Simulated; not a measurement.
# O4Au4K4, PBEsol with spin-orbit coupling: a self-consistent calculation at fixed positions

Program: an electronic-structure code (development build), plane waves with its own PAW datasets. The cell is a known structure type with other elements put in, then strained and with its atoms displaced. It was generated, and needn't be a real material.

## Input

Lengths are in Å, energies in eV and positions fractional. Keys for the starting density, mixing and convergence are left out.

```yaml
crystal:
  lattice:
    - [0.031853, 0.044018, 5.34035]
    - [4.800092, -4.699893, 2.659126]
    - [4.710223, 4.641877, -2.601257]
  atoms:
    - { symbol: O, position: [0.237128, 0.204763, 0.217596] }
    - { symbol: O, position: [0.559275, 0.212733, 0.793139] }
    - { symbol: O, position: [0.238906, 0.789679, 0.775024] }
    - { symbol: O, position: [0.961793, 0.795984, 0.208276] }
    - { symbol: Au, position: [0.397825, 0.216745, 0.485007] }
    - { symbol: Au, position: [0.382704, 0.504075, 0.777723] }
    - { symbol: Au, position: [0.123399, 0.775929, 0.502115] }
    - { symbol: Au, position: [0.073734, 0.501525, 0.189922] }
    - { symbol: K, position: [0.728491, 0.177914, 0.175404] }
    - { symbol: K, position: [0.086002, 0.181232, 0.828168] }
    - { symbol: K, position: [0.770239, 0.822966, 0.826687] }
    - { symbol: K, position: [0.423981, 0.828184, 0.182372] }
kpoints:
  mp_grid: { grid: [4, 3, 3], shift: [0.0, 0.5, 0.0] }
magnetization:
  noncollinear: true
  spin_orbit: true
scf:
  occupations: { method: gaussian, width: 0.2071 }
hamiltonian:
  pseudopotentials: { kind: paw_fr }
  xc: pbesol
basis:
  ecutwfc: 420
```

## Result

- Free energy: -60480.8162 eV per cell, -5040.0680 eV per atom (its zero depends on the PAW datasets)
- Energy extrapolated to zero smearing: -60480.8162 eV per cell
- Valence electrons: 136
- k-points at the start of the run: 19
- Spin: spinor wavefunctions, with every site's spin moment under 0.01 μB

Electrons near each atom are the smooth valence density's integral over a sphere (radii in Å: O 0.95, Au 1.40, K 1.40). The spheres may overlap, only waves up to 11 Å⁻¹ are summed, and the values aren't ionic charges.

| Atom | Electrons |
|---|---|
| O 1 | 5.82 |
| O 2 | 5.68 |
| O 3 | 5.84 |
| O 4 | 5.71 |
| Au 5 | 18.43 |
| Au 6 | 18.30 |
| Au 7 | 18.51 |
| Au 8 | 18.12 |
| K 9 | 7.92 |
| K 10 | 7.90 |
| K 11 | 7.92 |
| K 12 | 7.91 |

Long-wave Fourier components of the smooth valence density, as the integral over the cell of the density times exp(-iG·r), in electrons:

| h k l | d, Å | Re | Im |
|---|---|---|---|
| 0 1 0 | 6.721 | -8.12 | 0.48 |
| 0 0 1 | 6.638 | -5.75 | -0.64 |
| 0 1 1 | 4.755 | -9.48 | -2.72 |
| 0 1 -1 | 4.692 | -5.54 | 1.21 |
| 1 1 0 | 4.680 | -0.75 | 38.1 |
| 1 0 0 | 4.675 | 1.80 | -37.7 |
| 1 0 -1 | 4.632 | 2.06 | 38.1 |
| 1 1 -1 | 4.608 | -0.66 | -40.3 |
| 0 2 0 | 3.361 | -27.9 | -1.41 |
| 1 1 1 | 3.341 | -6.59 | 9.30 |
| 1 2 0 | 3.337 | 0.88 | 8.50 |
| 1 -1 0 | 3.331 | -4.41 | -8.17 |
| 1 0 1 | 3.328 | 6.21 | -2.92 |
| 1 -1 -1 | 3.326 | 3.88 | 4.57 |

This state isn't known to be the ground state.
